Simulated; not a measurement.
# Cd2Cr4O8, PBE +U: a self-consistent calculation at fixed positions

Program: an electronic-structure code (development build), plane waves with its own PAW datasets. The cell is a known structure type with other elements put in, then strained and with its atoms displaced. It was generated, and needn't be a real material. It carries a charge of +2 e.

## Input

Lengths are in Å, energies in eV and positions fractional. Keys for the starting density, mixing and convergence are left out.

```yaml
crystal:
  lattice:
    - [0.005455, 4.294442, 4.333001]
    - [4.333805, -0.001819, 4.340276]
    - [4.324736, 4.292648, 0.00725]
  atoms:
    - { symbol: Cd, position: [0.365218, 0.381897, 0.362694] }
    - { symbol: Cd, position: [0.592679, 0.638044, 0.641096] }
    - { symbol: Cr, position: [0.017333, 0.005224, 0.961124] }
    - { symbol: Cr, position: [0.496727, 0.983305, 0.015487] }
    - { symbol: Cr, position: [0.043773, 0.987939, 0.516894] }
    - { symbol: Cr, position: [0.027423, 0.551342, 0.966241] }
    - { symbol: O, position: [0.243517, 0.294034, 0.200112] }
    - { symbol: O, position: [0.20758, 0.804846, 0.717971] }
    - { symbol: O, position: [0.217341, 0.2364, 0.801774] }
    - { symbol: O, position: [0.811579, 0.195689, 0.729286] }
    - { symbol: O, position: [0.811337, 0.225478, 0.200053] }
    - { symbol: O, position: [0.693375, 0.761157, 0.831744] }
    - { symbol: O, position: [0.237174, 0.802361, 0.234154] }
    - { symbol: O, position: [0.752773, 0.785353, 0.145679] }
kpoints:
  mp_grid: { grid: [4, 4, 4], shift: [0.0, 0.0, 0.0] }
magnetization:
  spin_polarized: true
scf:
  occupations: { method: fermi_dirac, width: 0.0251 }
hamiltonian:
  pseudopotentials: { kind: paw }
  xc: pbe
  hubbard:
    projectors: all-electron-ortho-atomic
    sites: [{ species: Cr, l: d, u: 5.49, j: 0.64 }]
total_charge: 2
basis:
  ecutwfc: 420
```

## Result

- Free energy: -34567.4252 eV per cell, -2469.1018 eV per atom (its zero depends on the PAW datasets)
- Energy extrapolated to zero smearing: -34567.4209 eV per cell
- Valence electrons: 142
- k-points at the start of the run: 36
- Spin: collinear
- Total spin moment of the cell: about 10.0 μB

Electrons near each atom are the smooth valence density's integral over a sphere (radii in Å: Cd 1.40, Cr 1.40, O 0.95). The spheres may overlap, only waves up to 11 Å⁻¹ are summed, and the values aren't ionic charges. The spin moments are the program's own, from other spheres that don't overlap.

| Atom | Electrons | Spin moment, μB |
|---|---|---|
| Cd 1 | 19.08 | -0.05 |
| Cd 2 | 18.84 | -0.01 |
| Cr 3 | 14.05 | 2.33 |
| Cr 4 | 14.62 | 1.96 |
| Cr 5 | 14.73 | 1.90 |
| Cr 6 | 13.89 | 2.31 |
| O 7 | 5.73 | -0.13 |
| O 8 | 6.10 | -0.04 |
| O 9 | 5.64 | -0.22 |
| O 10 | 5.73 | -0.08 |
| O 11 | 5.49 | -0.46 |
| O 12 | 5.68 | -0.21 |
| O 13 | 5.68 | -0.16 |
| O 14 | 5.82 | -0.13 |

Long-wave Fourier components of the smooth valence density, as the integral over the cell of the density times exp(-iG·r), in electrons:

| h k l | d, Å | Re | Im |
|---|---|---|---|
| 0 1 0 | 4.993 | 7.19 | 6.55 |
| 1 1 1 | 4.990 | -3.05 | 8.59 |
| 1 0 0 | 4.982 | 2.78 | -10.8 |
| 0 0 1 | 4.979 | 10.9 | 6.07 |
| 1 1 0 | 4.333 | 3.15 | -3.44 |
| 0 1 1 | 4.327 | -3.39 | 7.53 |
| 1 0 1 | 4.295 | -0.94 | 10.7 |
| 1 2 1 | 3.067 | -29.4 | -7.31 |
| 1 0 -1 | 3.057 | 25.9 | 0.61 |
| 0 1 -1 | 3.050 | 28.5 | -0.05 |
| 2 1 1 | 3.050 | -24.2 | 5.21 |
| 1 -1 0 | 3.049 | 28.3 | 6.42 |
| 1 1 2 | 3.047 | -31.6 | -3.33 |
| 1 2 0 | 2.613 | 35.2 | -11.5 |

This state isn't known to be the ground state.
